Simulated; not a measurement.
# Cs2Zr2Cu2Se6, r2SCAN: a self-consistent calculation at fixed positions

Program: an electronic-structure code (development build), plane waves with its own PAW datasets. The cell is strained, with displaced atoms. It was generated, and needn't be a real material.

## Input

Lengths are in Å, energies in eV and positions fractional. Keys for the starting density, mixing and convergence are left out.

```yaml
crystal:
  lattice:
    - [3.895795, 0.000993, -0.124387]
    - [1.945884, -7.988472, -0.110398]
    - [0.325548, -0.062168, -10.349506]
  atoms:
    - { symbol: Cs, position: [0.74734, 0.512775, 0.742832] }
    - { symbol: Cs, position: [0.254219, 0.488258, 0.245369] }
    - { symbol: Zr, position: [0.995901, 0.002804, 0.9995] }
    - { symbol: Zr, position: [0.001788, 0.993996, 0.503012] }
    - { symbol: Cu, position: [0.457139, 0.071746, 0.758418] }
    - { symbol: Cu, position: [0.515092, 0.92963, 0.249407] }
    - { symbol: Se, position: [0.382994, 0.236497, 0.953824] }
    - { symbol: Se, position: [0.613941, 0.772106, 0.456049] }
    - { symbol: Se, position: [0.620283, 0.776187, 0.046192] }
    - { symbol: Se, position: [0.371326, 0.232119, 0.549444] }
    - { symbol: Se, position: [0.059593, 0.883917, 0.748015] }
    - { symbol: Se, position: [0.927174, 0.121313, 0.241592] }
kpoints:
  mp_grid: { grid: [5, 3, 2], shift: [0.5, 0.5, 0.0] }
magnetization:
  spin_polarized: false
scf:
  occupations: { method: fermi_dirac, width: 0.0459 }
  lower_state_search: "off"
hamiltonian:
  pseudopotentials: { kind: paw }
  xc: r2scan
basis:
  ecutwfc: 500
```

## Result

- Free energy: -65908.9783 eV per cell, -5492.4149 eV per atom (its zero depends on the PAW datasets)
- Energy extrapolated to zero smearing: -65908.9783 eV per cell
- Valence electrons: 176
- k-points at the start of the run: 16
- Spin: not polarised

Electrons near each atom are the smooth valence density's integral over a sphere (radii in Å: Cs 1.40, Zr 1.40, Cu 1.40, Se 1.40). The spheres may overlap, only waves up to 11 Å⁻¹ are summed, and the values aren't ionic charges.

| Atom | Electrons |
|---|---|
| Cs 1 | 6.70 |
| Cs 2 | 6.71 |
| Zr 3 | 9.87 |
| Zr 4 | 9.82 |
| Cu 5 | 18.62 |
| Cu 6 | 18.60 |
| Se 7 | 15.15 |
| Se 8 | 15.18 |
| Se 9 | 15.17 |
| Se 10 | 15.13 |
| Se 11 | 15.23 |
| Se 12 | 15.20 |

Long-wave Fourier components of the smooth valence density, as its integral over the cell times exp(-iG·r), in electrons:

| h k l | d, Å | Re | Im |
|---|---|---|---|
| 0 0 1 | 10.333 | 1.58 | 0.74 |
| 0 1 0 | 7.989 | 68.7 | -0.48 |
| 0 1 1 | 6.357 | 12.6 | -1.76 |
| 0 1 -1 | 6.284 | -9.73 | -1.91 |
| 0 0 2 | 5.167 | -9.43 | -2.11 |
| 0 1 2 | 4.362 | -17.3 | 1.05 |
| 0 1 -2 | 4.315 | -17.3 | 0.62 |
| 0 2 0 | 3.994 | -2.86 | 2.63 |
| 1 0 0 | 3.780 | -30.4 | -2.33 |
| 1 1 0 | 3.779 | -31.3 | -1.38 |
| 0 2 1 | 3.741 | 5.35 | -0.85 |
| 0 2 -1 | 3.711 | -4.23 | -1.15 |
| 1 1 1 | 3.625 | -16.9 | 0.65 |
| 1 0 1 | 3.619 | 16.2 | 2.00 |

This state isn't known to be the ground state.
